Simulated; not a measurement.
# ZnCd23Si8, r2SCAN: a self-consistent calculation at fixed positions

Program: an electronic-structure code (development build), plane waves with its own PAW datasets. The cell is a crystal's, with a point defect. It was generated, and needn't be a real material.

## Input

Lengths are in Å, energies in eV and positions fractional. Keys for the starting density, mixing and convergence are left out.

```yaml
crystal:
  lattice:
    - [5.503367, -0.032408, -5.551191]
    - [0.296256, 10.649987, 0.361072]
    - [5.504306, 0.328664, 5.552129]
  atoms:
    - { symbol: Zn, position: [0.372415, 0.99395, 0.890748] }
    - { symbol: Cd, position: [0.377039, 0.492284, 0.874578] }
    - { symbol: Cd, position: [0.865604, 0.98971, 0.373957] }
    - { symbol: Cd, position: [0.877579, 0.495852, 0.375088] }
    - { symbol: Cd, position: [0.255231, 0.377026, 0.24779] }
    - { symbol: Cd, position: [0.24149, 0.871842, 0.256397] }
    - { symbol: Cd, position: [0.756031, 0.376223, 0.751549] }
    - { symbol: Cd, position: [0.759681, 0.873769, 0.754172] }
    - { symbol: Cd, position: [0.136573, 0.007298, 0.624831] }
    - { symbol: Cd, position: [0.13504, 0.504572, 0.622844] }
    - { symbol: Cd, position: [0.623997, 0.995106, 0.126484] }
    - { symbol: Cd, position: [0.625995, 0.494212, 0.134652] }
    - { symbol: Cd, position: [0.251474, 0.121967, 0.262857] }
    - { symbol: Cd, position: [0.254765, 0.624904, 0.249775] }
    - { symbol: Cd, position: [0.75986, 0.131991, 0.751677] }
    - { symbol: Cd, position: [0.737812, 0.623997, 0.750353] }
    - { symbol: Cd, position: [0.128664, 0.252506, 0.865708] }
    - { symbol: Cd, position: [0.126401, 0.756404, 0.878652] }
    - { symbol: Cd, position: [0.63965, 0.247245, 0.373447] }
    - { symbol: Cd, position: [0.625167, 0.752034, 0.374214] }
    - { symbol: Cd, position: [0.370645, 0.239719, 0.631744] }
    - { symbol: Cd, position: [0.386661, 0.755176, 0.622672] }
    - { symbol: Cd, position: [0.869674, 0.255683, 0.118631] }
    - { symbol: Cd, position: [0.868122, 0.74896, 0.122285] }
    - { symbol: Si, position: [0.984547, 0.989589, 0.006526] }
    - { symbol: Si, position: [0.006523, 0.49521, 0.985005] }
    - { symbol: Si, position: [0.507099, 0.991984, 0.50408] }
    - { symbol: Si, position: [0.503612, 0.504937, 0.516742] }
    - { symbol: Si, position: [0.010727, 0.247169, 0.502542] }
    - { symbol: Si, position: [0.015792, 0.7593, 0.492305] }
    - { symbol: Si, position: [0.479453, 0.247879, 0.000526] }
    - { symbol: Si, position: [0.495575, 0.750447, 0.010208] }
kpoints:
  mp_grid: { grid: [3, 2, 3], shift: [0.5, 0.5, 0.5] }
magnetization:
  spin_polarized: false
scf:
  occupations: { method: fermi_dirac }
  lower_state_search: "off"
hamiltonian:
  pseudopotentials: { kind: paw }
  xc: r2scan
basis:
  ecutwfc: 500
```

## Result

- Free energy: -198594.9772 eV per cell, -6206.0930 eV per atom (its zero depends on the PAW datasets)
- Energy extrapolated to zero smearing: -198594.8497 eV per cell
- Valence electrons: 504
- k-points at the start of the run: 9
- Spin: not polarised

Electrons near each atom are the smooth valence density's integral over a sphere (radii in Å: Zn 1.40, Cd 1.40, Si 1.40). The spheres may overlap, only waves up to 11 Å⁻¹ are summed, and the values aren't ionic charges.

| Atom | Electrons |
|---|---|
| Zn 1 | 11.07 |
| Cd 2 | 18.79 |
| Cd 3 | 18.78 |
| Cd 4 | 18.75 |
| Cd 5 | 18.79 |
| Cd 6 | 18.84 |
| Cd 7 | 18.82 |
| Cd 8 | 18.79 |
| Cd 9 | 18.75 |
| Cd 10 | 18.77 |
| Cd 11 | 18.77 |
| Cd 12 | 18.76 |
| Cd 13 | 18.78 |
| Cd 14 | 18.82 |
| Cd 15 | 18.79 |
| Cd 16 | 18.80 |
| Cd 17 | 18.78 |
| Cd 18 | 18.74 |
| Cd 19 | 18.74 |
| Cd 20 | 18.80 |
| Cd 21 | 18.76 |
| Cd 22 | 18.78 |
| Cd 23 | 18.75 |
| Cd 24 | 18.78 |
| Si 25 | 3.03 |
| Si 26 | 3.01 |
| Si 27 | 3.03 |
| Si 28 | 3.02 |
| Si 29 | 3.03 |
| Si 30 | 3.03 |
| Si 31 | 3.01 |
| Si 32 | 3.00 |

Long-wave Fourier components of the smooth valence density, as its integral over the cell times exp(-iG·r), in electrons:

| h k l | d, Å | Re | Im |
|---|---|---|---|
| 0 1 0 | 10.621 | -6.38 | 0.49 |
| 1 0 0 | 7.816 | 3.24 | 5.73 |
| 0 0 1 | 7.796 | -5.83 | -5.49 |
| 0 1 1 | 6.558 | -2.33 | -5.15 |
| 1 -1 0 | 6.319 | 6.41 | 6.10 |
| 1 1 0 | 6.272 | 5.07 | 0.89 |
| 0 1 -1 | 6.043 | -11.1 | 4.30 |
| 1 0 -1 | 5.542 | 3.83 | 0.86 |
| 1 0 1 | 5.498 | 3.19 | 11.0 |
| 0 2 0 | 5.310 | -7.86 | 7.86 |
| 1 -1 -1 | 5.053 | 7.65 | -6.27 |
| 1 1 1 | 4.995 | 6.05 | 9.45 |
| 1 1 -1 | 4.785 | 3.34 | 5.68 |
| 1 -1 1 | 4.777 | -0.66 | 9.11 |

This state isn't known to be the ground state.
